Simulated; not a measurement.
# Ba2PdO3, PBEsol with spin-orbit coupling: a self-consistent calculation at fixed positions

Program: an electronic-structure code (development build), plane waves with its own PAW datasets. The cell is strained, with displaced atoms. It was generated, and needn't be a real material.

## Input

Lengths are in Å, energies in eV and positions fractional. Keys for the starting density, mixing and convergence are left out.

```yaml
crystal:
  lattice:
    - [-0.06256, 0.026463, 3.955416]
    - [0.013612, -4.1473, -0.028144]
    - [6.835199, 2.038173, -2.072368]
  atoms:
    - { symbol: Ba, position: [0.353177, 0.393097, 0.697881] }
    - { symbol: Ba, position: [0.658982, 0.631836, 0.277494] }
    - { symbol: Pd, position: [0.016959, 0.074305, 0.034561], spin: 1, spin_axis: [0.92025, 0.27441, -0.27901] }
    - { symbol: O, position: [0.006637, 0.504981, 0.997483] }
    - { symbol: O, position: [0.168344, 0.171409, 0.28219] }
    - { symbol: O, position: [0.816477, 0.826039, 0.693456] }
kpoints:
  mp_grid: { grid: [5, 5, 3], shift: [0.5, 0.0, 0.5] }
magnetization:
  noncollinear: true
  spin_orbit: true
scf:
  occupations: { method: gaussian, width: 0.039 }
hamiltonian:
  pseudopotentials: { kind: paw_fr }
  xc: pbesol
basis:
  ecutwfc: 420
```

## Result

- Free energy: -20328.3317 eV per cell, -3388.0553 eV per atom (its zero depends on the PAW datasets)
- Energy extrapolated to zero smearing: -20328.3317 eV per cell
- Valence electrons: 56
- k-points at the start of the run: 75
- Spin: spinor wavefunctions, with every site's spin moment under 0.01 μB

Electrons near each atom are the smooth valence density's integral over a sphere (radii in Å: Ba 1.40, Pd 1.40, O 0.95). The spheres may overlap, only waves up to 11 Å⁻¹ are summed, and the values aren't ionic charges.

| Atom | Electrons |
|---|---|
| Ba 1 | 7.38 |
| Ba 2 | 7.42 |
| Pd 3 | 18.18 |
| O 4 | 5.64 |
| O 5 | 5.81 |
| O 6 | 5.52 |

Long-wave Fourier components of the smooth valence density, as its integral over the cell times exp(-iG·r), in electrons:

| h k l | d, Å | Re | Im |
|---|---|---|---|
| 0 0 1 | 6.808 | 14.7 | -3.86 |
| 0 1 0 | 3.974 | 4.38 | -5.34 |
| 0 1 -1 | 3.960 | 10.8 | -2.98 |
| 1 0 -1 | 3.829 | 19.6 | 1.66 |
| 1 0 0 | 3.765 | 17.3 | -1.12 |
| 0 0 2 | 3.404 | 0.65 | -7.65 |
| 0 1 1 | 3.071 | 1.64 | -8.15 |
| 0 1 -2 | 3.052 | 6.06 | -0.54 |
| 1 0 -2 | 3.029 | 13.8 | 2.99 |
| 1 0 1 | 2.935 | 12.6 | -4.52 |
| 1 -1 0 | 2.881 | 21.1 | 4.58 |
| 1 1 -1 | 2.843 | 20.3 | -4.79 |
| 1 -1 -1 | 2.680 | 2.16 | 5.87 |
| 1 1 -2 | 2.641 | 4.80 | -0.51 |

This state isn't known to be the ground state.
